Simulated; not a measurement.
# Sr4Sn2S8, r2SCAN: a self-consistent calculation at fixed positions

Program: an electronic-structure code (development build), plane waves with its own PAW datasets. The cell is a known structure type with other elements put in, at an estimated volume, with no exact symmetry. It was generated, and needn't be a real material.

## Input

Lengths are in Å, energies in eV and positions fractional. Keys for the starting density, mixing and convergence are left out.

```yaml
crystal:
  lattice:
    - [-10.11357169, -0.26586678, -0.28884503]
    - [-0.03253386, -5.17733181, 3.60271826]
    - [0.24223223, 5.18711547, 3.61664584]
  atoms:
    - { symbol: Sr, position: [0.00405, 0.237109, 0.204708] }
    - { symbol: Sr, position: [0.475709, 0.228753, 0.20231] }
    - { symbol: Sr, position: [0.734809, 0.467514, 0.816788] }
    - { symbol: Sr, position: [0.235944, 0.87439, 0.466338] }
    - { symbol: Sn, position: [0.7617, 0.899848, 0.478574] }
    - { symbol: Sn, position: [0.272655, 0.483575, 0.95277] }
    - { symbol: S, position: [0.941787, 0.079667, 0.577901] }
    - { symbol: S, position: [0.063006, 0.68486, 0.104456] }
    - { symbol: S, position: [0.54799, 0.086198, 0.648728] }
    - { symbol: S, position: [0.447644, 0.673957, 0.104052] }
    - { symbol: S, position: [0.755977, 0.499668, 0.382615] }
    - { symbol: S, position: [0.23869, 0.388759, 0.516254] }
    - { symbol: S, position: [0.741554, 0.922839, 0.127999] }
    - { symbol: S, position: [0.223604, 0.077086, 0.945137] }
kpoints:
  mp_grid: { grid: [2, 3, 3], shift: [0.0, 0.0, 0.0] }
magnetization:
  spin_polarized: false
scf:
  occupations: { method: fermi_dirac }
  lower_state_search: "off"
hamiltonian:
  pseudopotentials: { kind: paw }
  xc: r2scan
basis:
  ecutwfc: 500
```

## Result

- Free energy: -33563.3922 eV per cell, -2397.3852 eV per atom (its zero depends on the PAW datasets)
- Energy extrapolated to zero smearing: -33563.3922 eV per cell
- Valence electrons: 116
- k-points at the start of the run: 10
- Spin: not polarised

Electrons near each atom are the smooth valence density's integral over a sphere (radii in Å: Sr 1.40, Sn 1.40, S 1.32). The spheres may overlap, only waves up to 11 Å⁻¹ are summed, and the values aren't ionic charges.

| Atom | Electrons |
|---|---|
| Sr 1 | 8.02 |
| Sr 2 | 7.98 |
| Sr 3 | 8.01 |
| Sr 4 | 8.04 |
| Sn 5 | 12.72 |
| Sn 6 | 12.46 |
| S 7 | 5.62 |
| S 8 | 5.32 |
| S 9 | 5.28 |
| S 10 | 5.54 |
| S 11 | 5.40 |
| S 12 | 5.32 |
| S 13 | 5.50 |
| S 14 | 5.36 |

Long-wave Fourier components of the smooth valence density, as the integral over the cell of the density times exp(-iG·r), in electrons:

| h k l | d, Å | Re | Im |
|---|---|---|---|
| 1 0 0 | 10.090 | 0.18 | -1.75 |
| 0 0 1 | 5.918 | -0.37 | -12.0 |
| 0 1 0 | 5.916 | 1.83 | -4.94 |
| 1 0 -1 | 5.286 | -4.63 | -14.4 |
| 0 1 -1 | 5.177 | -22.9 | -0.07 |
| 1 -1 0 | 5.142 | 8.50 | 10.1 |
| 1 1 0 | 5.066 | -1.95 | 11.4 |
| 2 0 0 | 5.045 | -25.6 | 1.48 |
| 1 0 1 | 4.941 | -4.27 | -19.2 |
| 1 1 -1 | 4.708 | -0.41 | -0.52 |
| 1 -1 1 | 4.511 | 3.20 | 0.55 |
| 2 0 -1 | 3.995 | 5.80 | 12.4 |
| 2 -1 0 | 3.872 | 5.92 | 12.8 |
| 2 1 0 | 3.807 | 8.18 | -16.4 |

This state isn't known to be the ground state.
